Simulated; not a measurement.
# Ir2Ti6H, r2SCAN with spin-orbit coupling: a self-consistent calculation at fixed positions

Program: an electronic-structure code (development build), plane waves with its own PAW datasets. The cell is a crystal's, with a point defect. It was generated, and needn't be a real material. It carries a charge of -1 e.

## Input

Lengths are in Å, energies in eV and positions fractional. Keys for the starting density, mixing and convergence are left out.

```yaml
crystal:
  lattice:
    - [5.187691, -0.00093, 0.128813]
    - [-0.00093, 5.144307, 0.037608]
    - [0.128813, 0.037608, 5.061069]
  atoms:
    - { symbol: Ir, position: [0.030317, 0.033019, 0.967656] }
    - { symbol: Ir, position: [0.50161, 0.473112, 0.462018] }
    - { symbol: Ti, position: [0.250788, 0.007741, 0.527007] }
    - { symbol: Ti, position: [0.519117, 0.740979, 0.965278] }
    - { symbol: Ti, position: [0.776771, 0.985812, 0.519817] }
    - { symbol: Ti, position: [0.47733, 0.28107, 0.975475] }
    - { symbol: Ti, position: [0.031805, 0.53165, 0.725761] }
    - { symbol: Ti, position: [0.013994, 0.512766, 0.238187] }
    - { symbol: H, position: [0.846058, 0.224542, 0.804173] }
kpoints:
  mp_grid: { grid: [4, 4, 4], shift: [0.5, 0.5, 0.0] }
magnetization:
  noncollinear: true
  spin_orbit: true
scf:
  occupations: { method: fermi_dirac, width: 0.0162 }
hamiltonian:
  pseudopotentials: { kind: paw_fr }
  xc: r2scan
total_charge: -1
basis:
  ecutwfc: 500
```

## Result

- Free energy: -38873.5708 eV per cell, -4319.2856 eV per atom (its zero depends on the PAW datasets)
- Energy extrapolated to zero smearing: -38873.5662 eV per cell
- Valence electrons: 108
- k-points at the start of the run: 32
- Spin: spinor wavefunctions, with every site's spin moment under 0.01 μB

Electrons near each atom are the smooth valence density's integral over a sphere (radii in Å: Ir 1.40, Ti 1.40, H 0.66). The spheres may overlap, only waves up to 11 Å⁻¹ are summed, and the values aren't ionic charges.

| Atom | Electrons |
|---|---|
| Ir 1 | 16.31 |
| Ir 2 | 16.08 |
| Ti 3 | 11.18 |
| Ti 4 | 11.04 |
| Ti 5 | 11.08 |
| Ti 6 | 11.19 |
| Ti 7 | 11.22 |
| Ti 8 | 11.04 |
| H 9 | 0.82 |

Long-wave Fourier components of the smooth valence density, as the integral over the cell of the density times exp(-iG·r), in electrons:

| h k l | d, Å | Re | Im |
|---|---|---|---|
| 1 0 0 | 5.183 | 1.77 | -5.10 |
| 0 1 0 | 5.144 | -2.33 | -2.76 |
| 0 0 1 | 5.056 | -0.54 | 6.76 |
| 1 0 1 | 3.714 | 5.80 | 0.30 |
| 1 -1 0 | 3.653 | 12.8 | -1.29 |
| 1 1 0 | 3.649 | 7.20 | 1.72 |
| 0 1 1 | 3.633 | 3.67 | 6.31 |
| 0 1 -1 | 3.579 | 5.31 | -8.60 |
| 1 0 -1 | 3.531 | 3.17 | -4.34 |
| 1 1 1 | 3.026 | 0.47 | -5.23 |
| 1 -1 1 | 2.997 | 1.18 | 2.69 |
| 1 -1 -1 | 2.926 | 3.05 | 2.17 |
| 1 1 -1 | 2.897 | -0.74 | -6.03 |
| 2 0 0 | 2.591 | 28.4 | -3.97 |

A later search on this cell and these settings reached a lower state, so the state above isn't the ground state.
